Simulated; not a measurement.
# Ba2BiSbO6, PBE: a self-consistent calculation at fixed positions

Program: an electronic-structure code (development build), plane waves with its own PAW datasets. The cell is a slab in vacuum. It was generated, and needn't be a real material.

## Input

Lengths are in Å, energies in eV and positions fractional. Keys for the starting density, mixing and convergence are left out.

```yaml
crystal:
  lattice:
    - [5.98555, 0.0, 0.0]
    - [-2.990191, -5.180861, 0.0]
    - [0.0, 0.0, 13.305456]
  atoms:
    - { symbol: Ba, position: [0.703058, 0.292876, 0.048931] }
    - { symbol: Ba, position: [0.063299, 0.984682, 0.229002] }
    - { symbol: Bi, position: [0.697752, 0.296286, 0.329863] }
    - { symbol: Sb, position: [0.351309, 0.625263, 0.145034] }
    - { symbol: O, position: [0.085959, 0.508, 0.254116] }
    - { symbol: O, position: [0.642695, 0.749654, 0.03229] }
    - { symbol: O, position: [0.157133, 0.297346, 0.067072] }
    - { symbol: O, position: [0.580201, 0.521489, 0.229609] }
    - { symbol: O, position: [0.56739, 0.951922, 0.213743] }
    - { symbol: O, position: [0.175237, 0.758707, 0.059757] }
kpoints:
  mp_grid: { grid: [4, 4, 1], shift: [0.0, 0.0, 0.0] }
magnetization:
  spin_polarized: false
scf:
  occupations: { method: fermi_dirac }
  lower_state_search: "off"
hamiltonian:
  pseudopotentials: { kind: paw }
  xc: pbe
basis:
  ecutwfc: 420
```

## Result

- Free energy: -34184.5871 eV per cell, -3418.4587 eV per atom (its zero depends on the PAW datasets)
- Energy extrapolated to zero smearing: -34184.4970 eV per cell
- Valence electrons: 86
- k-points at the start of the run: 10
- Spin: not polarised

Electrons near each atom are the smooth valence density's integral over a sphere (radii in Å: Ba 1.40, Bi 1.40, Sb 1.40, O 0.95). The spheres may overlap, only waves up to 11 Å⁻¹ are summed, and the values aren't ionic charges.

| Atom | Electrons |
|---|---|
| Ba 1 | 7.32 |
| Ba 2 | 7.36 |
| Bi 3 | 12.68 |
| Sb 4 | 13.81 |
| O 5 | 5.64 |
| O 6 | 5.46 |
| O 7 | 5.59 |
| O 8 | 5.61 |
| O 9 | 5.66 |
| O 10 | 5.59 |

Long-wave Fourier components of the smooth valence density, as its integral over the cell times exp(-iG·r), in electrons:

| h k l | d, Å | Re | Im |
|---|---|---|---|
| 0 0 1 | 13.306 | 31.1 | -59.5 |
| 0 0 2 | 6.653 | -14.2 | -22.6 |
| 1 0 0 | 5.184 | -9.63 | 1.72 |
| 1 -1 0 | 5.182 | -11.6 | 7.87 |
| 0 1 0 | 5.181 | -14.0 | 0.39 |
| 1 0 1 | 4.830 | -2.95 | -2.27 |
| 1 0 -1 | 4.830 | -3.99 | -16.1 |
| 1 -1 1 | 4.829 | 7.01 | 20.5 |
| 1 -1 -1 | 4.829 | -2.96 | 2.97 |
| 0 1 1 | 4.828 | -5.29 | 20.8 |
| 0 1 -1 | 4.828 | -4.07 | 0.85 |
| 0 0 3 | 4.435 | 5.36 | -1.67 |
| 1 0 2 | 4.089 | -14.8 | 2.70 |
| 1 0 -2 | 4.089 | 19.3 | -5.04 |

This state isn't known to be the ground state.
